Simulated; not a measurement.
# Te4Au2Ba2, a composed functional: a self-consistent calculation at fixed positions

Program: an electronic-structure code (development build), plane waves with its own PAW datasets. The cell is a known structure type with other elements put in, at an estimated volume. It was generated, and needn't be a real material.

## Input

Lengths are in Å, energies in eV and positions fractional. Keys for the starting density, mixing and convergence are left out.

```yaml
crystal:
  lattice:
    - [4.026802, 0.0, 0.0]
    - [0.0, 12.488446, 0.0]
    - [0.0, 0.0, 4.70687]
  atoms:
    - { symbol: Te, position: [0.5, 0.08158, 0.19745] }
    - { symbol: Te, position: [0.5, 0.41842, 0.19745] }
    - { symbol: Te, position: [0.5, 0.91842, 0.80255] }
    - { symbol: Te, position: [0.5, 0.58158, 0.80255] }
    - { symbol: Au, position: [0.0, 0.0, 0.5] }
    - { symbol: Au, position: [0.0, 0.5, 0.5] }
    - { symbol: Ba, position: [0.0, 0.25, 0.73103] }
    - { symbol: Ba, position: [0.0, 0.75, 0.26897] }
kpoints:
  mp_grid: { grid: [3, 1, 3], shift: [0, 0, 0] }
magnetization:
  spin_polarized: false
scf:
  occupations: { method: methfessel_paxton, width: 0.198 }
hamiltonian:
  pseudopotentials: { kind: paw }
  xc:
    exchange: hjs_pbesol
    correlation: pbesol
    exx: { coeff: 0.156, omega: 0.299 }
basis:
  ecutwfc: 420
```

## Result

The hybrid ran on the mesh above. Its free energy and density were then corrected to a 5×2×4 mesh, by adding the change that a PBEsol run showed between the two meshes.

- Free energy: -65496.1196 eV per cell, -8187.0149 eV per atom (its zero depends on the PAW datasets)
- Valence electrons: 122
- k-points at the start of the run: 4
- Spin: not polarised

Electrons near each atom are the smooth valence density's integral over a sphere (radii in Å: Te 1.40, Au 1.40, Ba 1.40). The spheres may overlap, only waves up to 11 Å⁻¹ are summed, and the values aren't ionic charges.

| Atom | Electrons |
|---|---|
| Te 1 | 14.24 |
| Te 2 | 14.24 |
| Te 3 | 14.24 |
| Te 4 | 14.24 |
| Au 5 | 18.04 |
| Au 6 | 18.04 |
| Ba 7 | 7.35 |
| Ba 8 | 7.35 |

Long-wave Fourier components of the smooth valence density, as its integral over the cell times exp(-iG·r), in electrons:

| h k l | d, Å | Re | Im |
|---|---|---|---|
| 0 2 0 | 6.244 | 47.7 | 0.00 |
| 0 0 1 | 4.707 | -16.0 | 0.00 |
| 0 1 1 | 4.404 | -11.4 | 0.00 |
| 0 1 -1 | 4.404 | 11.4 | 0.00 |
| 1 0 0 | 4.027 | -7.48 | 0.00 |
| 0 2 1 | 3.759 | -19.0 | 0.00 |
| 0 2 -1 | 3.759 | -19.0 | 0.00 |
| 1 2 0 | 3.384 | -3.77 | 0.00 |
| 1 -2 0 | 3.384 | -3.77 | 0.00 |
| 0 4 0 | 3.122 | 13.3 | 0.00 |
| 0 3 1 | 3.118 | -43.8 | 0.00 |
| 0 3 -1 | 3.118 | 43.8 | 0.00 |
| 1 0 1 | 3.060 | -37.1 | 0.00 |
| 1 0 -1 | 3.060 | -37.1 | 0.00 |

This state isn't known to be the ground state.
